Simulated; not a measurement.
# CaCs3F8, r2SCAN: a self-consistent calculation at fixed positions

Program: an electronic-structure code (development build), plane waves with its own PAW datasets. The cell is a known structure type with other elements put in, at an estimated volume. It was generated, and needn't be a real material.

## Input

Lengths are in Å, energies in eV and positions fractional. Keys for the starting density, mixing and convergence are left out.

```yaml
crystal:
  lattice:
    - [0.0, 6.160337, 0.0]
    - [6.160337, 0.0, 0.0]
    - [3.080169, 3.080169, -6.140639]
  atoms:
    - { symbol: Ca, position: [0.0, 0.0, 0.0] }
    - { symbol: Cs, position: [0.25, 0.75, 0.5] }
    - { symbol: Cs, position: [0.75, 0.25, 0.5] }
    - { symbol: Cs, position: [0.5, 0.5, 0.0] }
    - { symbol: F, position: [0.35021, 0.35021, 0.76618] }
    - { symbol: F, position: [0.35021, 0.88361, 0.76618] }
    - { symbol: F, position: [0.88361, 0.88361, 0.76618] }
    - { symbol: F, position: [0.88361, 0.35021, 0.76618] }
    - { symbol: F, position: [0.64979, 0.11639, 0.23382] }
    - { symbol: F, position: [0.64979, 0.64979, 0.23382] }
    - { symbol: F, position: [0.11639, 0.64979, 0.23382] }
    - { symbol: F, position: [0.11639, 0.11639, 0.23382] }
kpoints:
  mp_grid: { grid: [3, 3, 3], shift: [0.0, 0.0, 0.0] }
magnetization:
  spin_polarized: false
scf:
  occupations: { method: fermi_dirac }
  lower_state_search: "off"
hamiltonian:
  pseudopotentials: { kind: paw }
  xc: r2scan
basis:
  ecutwfc: 500
```

## Result

- Free energy: -25361.8342 eV per cell, -2113.4862 eV per atom (its zero depends on the PAW datasets)
- Energy extrapolated to zero smearing: -25361.5113 eV per cell
- Valence electrons: 93
- k-points at the start of the run: 6
- Spin: not polarised

Electrons near each atom are the smooth valence density's integral over a sphere (radii in Å: Ca 1.40, Cs 1.40, F 0.96). The spheres may overlap, only waves up to 11 Å⁻¹ are summed, and the values aren't ionic charges.

| Atom | Electrons |
|---|---|
| Ca 1 | 8.29 |
| Cs 2 | 6.67 |
| Cs 3 | 6.67 |
| Cs 4 | 6.67 |
| F 5 | 6.61 |
| F 6 | 6.61 |
| F 7 | 6.61 |
| F 8 | 6.61 |
| F 9 | 6.61 |
| F 10 | 6.61 |
| F 11 | 6.61 |
| F 12 | 6.61 |

Long-wave Fourier components of the smooth valence density, as its integral over the cell times exp(-iG·r), in electrons:

| h k l | d, Å | Re | Im |
|---|---|---|---|
| 0 0 1 | 6.141 | 6.96 | 0.00 |
| 0 1 0 | 5.506 | 5.73 | 0.00 |
| 0 1 1 | 5.506 | 5.73 | 0.00 |
| 1 0 0 | 5.506 | 5.73 | 0.00 |
| 1 0 1 | 5.506 | 5.73 | 0.00 |
| 1 -1 0 | 4.356 | 2.48 | 0.00 |
| 1 1 1 | 4.356 | 2.48 | 0.00 |
| 1 1 2 | 3.553 | 18.5 | 0.00 |
| 1 -1 1 | 3.553 | 18.5 | 0.00 |
| 1 -1 -1 | 3.553 | 18.5 | 0.00 |
| 1 1 0 | 3.553 | 18.5 | 0.00 |
| 0 1 2 | 3.410 | -0.52 | 0.00 |
| 0 1 -1 | 3.410 | -0.52 | 0.00 |
| 1 0 2 | 3.410 | -0.52 | 0.00 |

This state isn't known to be the ground state.
